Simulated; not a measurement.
# HSnGaCa, r2SCAN: a self-consistent calculation at fixed positions

Program: an electronic-structure code (development build), plane waves with its own PAW datasets. The cell is strained, with displaced atoms. It was generated, and needn't be a real material.

## Input

Lengths are in Å, energies in eV and positions fractional. Keys for the starting density, mixing and convergence are left out.

```yaml
crystal:
  lattice:
    - [2.148026, 3.836058, 0.038124]
    - [-2.162934, 3.844666, 0.032958]
    - [0.005853, 0.046492, 5.062352]
  atoms:
    - { symbol: H, position: [0.661673, 0.612853, 0.967734] }
    - { symbol: Sn, position: [0.320406, 0.368658, 0.425615] }
    - { symbol: Ga, position: [0.673881, 0.655742, 0.650588] }
    - { symbol: Ca, position: [0.076777, 0.004957, 0.993894] }
kpoints:
  mp_grid: { grid: [5, 5, 4], shift: [0.0, 0.0, 0.0] }
magnetization:
  spin_polarized: false
scf:
  occupations: { method: methfessel_paxton, width: 0.0121 }
  lower_state_search: "off"
hamiltonian:
  pseudopotentials: { kind: paw }
  xc: r2scan
basis:
  ecutwfc: 500
```

## Result

- Free energy: -11667.8885 eV per cell, -2916.9721 eV per atom (its zero depends on the PAW datasets)
- Energy extrapolated to zero smearing: -11667.8885 eV per cell
- Valence electrons: 38
- k-points at the start of the run: 51
- Spin: not polarised

Electrons near each atom are the smooth valence density's integral over a sphere (radii in Å: H 0.66, Sn 1.40, Ga 1.40, Ca 1.40). The spheres may overlap, only waves up to 11 Å⁻¹ are summed, and the values aren't ionic charges.

| Atom | Electrons |
|---|---|
| H 1 | 0.70 |
| Sn 2 | 12.31 |
| Ga 3 | 12.25 |
| Ca 4 | 8.40 |

Long-wave Fourier components of the smooth valence density, as its integral over the cell times exp(-iG·r), in electrons:

| h k l | d, Å | Re | Im |
|---|---|---|---|
| 0 0 1 | 5.062 | -8.14 | 4.50 |
| 1 1 0 | 3.840 | -2.97 | -3.94 |
| 0 1 0 | 3.765 | -6.36 | 1.58 |
| 1 0 0 | 3.753 | -3.52 | -2.18 |
| 1 1 1 | 3.087 | 20.6 | -7.67 |
| 1 1 -1 | 3.032 | -0.15 | -3.60 |
| 0 1 1 | 3.031 | 4.03 | -0.26 |
| 1 0 1 | 3.031 | 0.20 | -1.84 |
| 0 1 -1 | 3.011 | 21.9 | 2.68 |
| 1 0 -1 | 2.999 | 20.0 | 1.53 |
| 0 0 2 | 2.531 | 6.85 | -1.70 |
| 1 2 0 | 2.205 | 16.8 | -3.18 |
| 2 1 0 | 2.197 | 15.9 | -3.74 |
| 1 -1 0 | 2.155 | 16.8 | -1.00 |

This state isn't known to be the ground state.
